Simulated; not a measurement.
# Cr4Se6Hf2, LDA with spin-orbit coupling: a self-consistent calculation at fixed positions

Program: an electronic-structure code (development build), plane waves with its own PAW datasets. The cell is a known structure type with other elements put in, then strained and with its atoms displaced. It was generated, and needn't be a real material.

## Input

Lengths are in Å, energies in eV and positions fractional. Keys for the starting density, mixing and convergence are left out.

```yaml
crystal:
  lattice:
    - [-0.004104, 3.711055, -5.4e-05]
    - [9.189515, -1.865745, 0.017102]
    - [0.806523, -0.000815, -6.492946]
  atoms:
    - { symbol: Cr, position: [0.952615, 0.911655, 0.154347] }
    - { symbol: Cr, position: [0.058221, 0.096035, 0.855077] }
    - { symbol: Se, position: [0.425049, 0.834783, 0.367147] }
    - { symbol: Se, position: [0.573688, 0.157862, 0.635995] }
    - { symbol: Se, position: [0.235562, 0.493753, 0.787814] }
    - { symbol: Se, position: [0.757467, 0.5083, 0.216701] }
    - { symbol: Cr, position: [0.309218, 0.570646, 0.427811] }
    - { symbol: Cr, position: [0.713906, 0.427622, 0.561607] }
    - { symbol: Se, position: [0.917907, 0.835244, 0.820197] }
    - { symbol: Se, position: [0.091697, 0.169431, 0.176493] }
    - { symbol: Hf, position: [0.342816, 0.705084, 0.053959] }
    - { symbol: Hf, position: [0.659064, 0.288587, 0.951062] }
kpoints:
  mp_grid: { grid: [5, 2, 3], shift: [0.0, 0.5, 0.5] }
magnetization:
  noncollinear: true
  spin_orbit: true
scf:
  occupations: { method: cold, width: 0.0491 }
hamiltonian:
  pseudopotentials: { kind: paw_fr }
  xc: lda
basis:
  ecutwfc: 420
```

## Result

- Free energy: -76587.1191 eV per cell, -6382.2599 eV per atom (its zero depends on the PAW datasets)
- Energy extrapolated to zero smearing: -76587.1187 eV per cell
- Valence electrons: 204
- k-points at the start of the run: 15
- Spin: spinor wavefunctions, with every site's spin moment under 0.01 μB

Electrons near each atom are the smooth valence density's integral over a sphere (radii in Å: Cr 1.40, Se 1.40, Hf 1.40). The spheres may overlap, only waves up to 11 Å⁻¹ are summed, and the values aren't ionic charges.

| Atom | Electrons |
|---|---|
| Cr 1 | 13.84 |
| Cr 2 | 13.96 |
| Se 3 | 15.36 |
| Se 4 | 15.33 |
| Se 5 | 15.37 |
| Se 6 | 15.49 |
| Cr 7 | 13.98 |
| Cr 8 | 13.89 |
| Se 9 | 15.30 |
| Se 10 | 15.44 |
| Hf 11 | 24.41 |
| Hf 12 | 24.43 |

Long-wave Fourier components of the smooth valence density, as its integral over the cell times exp(-iG·r), in electrons:

| h k l | d, Å | Re | Im |
|---|---|---|---|
| 0 1 0 | 9.120 | -13.6 | -0.58 |
| 0 0 1 | 6.494 | 36.1 | -1.68 |
| 0 1 1 | 5.622 | 37.6 | 0.01 |
| 0 1 -1 | 5.010 | -14.6 | -2.96 |
| 0 2 0 | 4.560 | -12.2 | -2.28 |
| 0 2 1 | 3.965 | -35.5 | -2.21 |
| 1 -1 0 | 3.638 | -8.70 | 0.78 |
| 1 0 0 | 3.635 | -6.77 | -0.79 |
| 0 2 -1 | 3.535 | -29.4 | -2.11 |
| 0 0 2 | 3.247 | -1.09 | 0.70 |
| 1 -1 -1 | 3.207 | 2.98 | 2.14 |
| 1 0 1 | 3.205 | 11.2 | -0.13 |
| 0 1 2 | 3.184 | -21.1 | -2.86 |
| 1 -2 0 | 3.171 | 56.0 | -2.21 |

A later search on this cell and these settings reached a state 5.1 meV per atom lower, so the state above isn't the ground state.
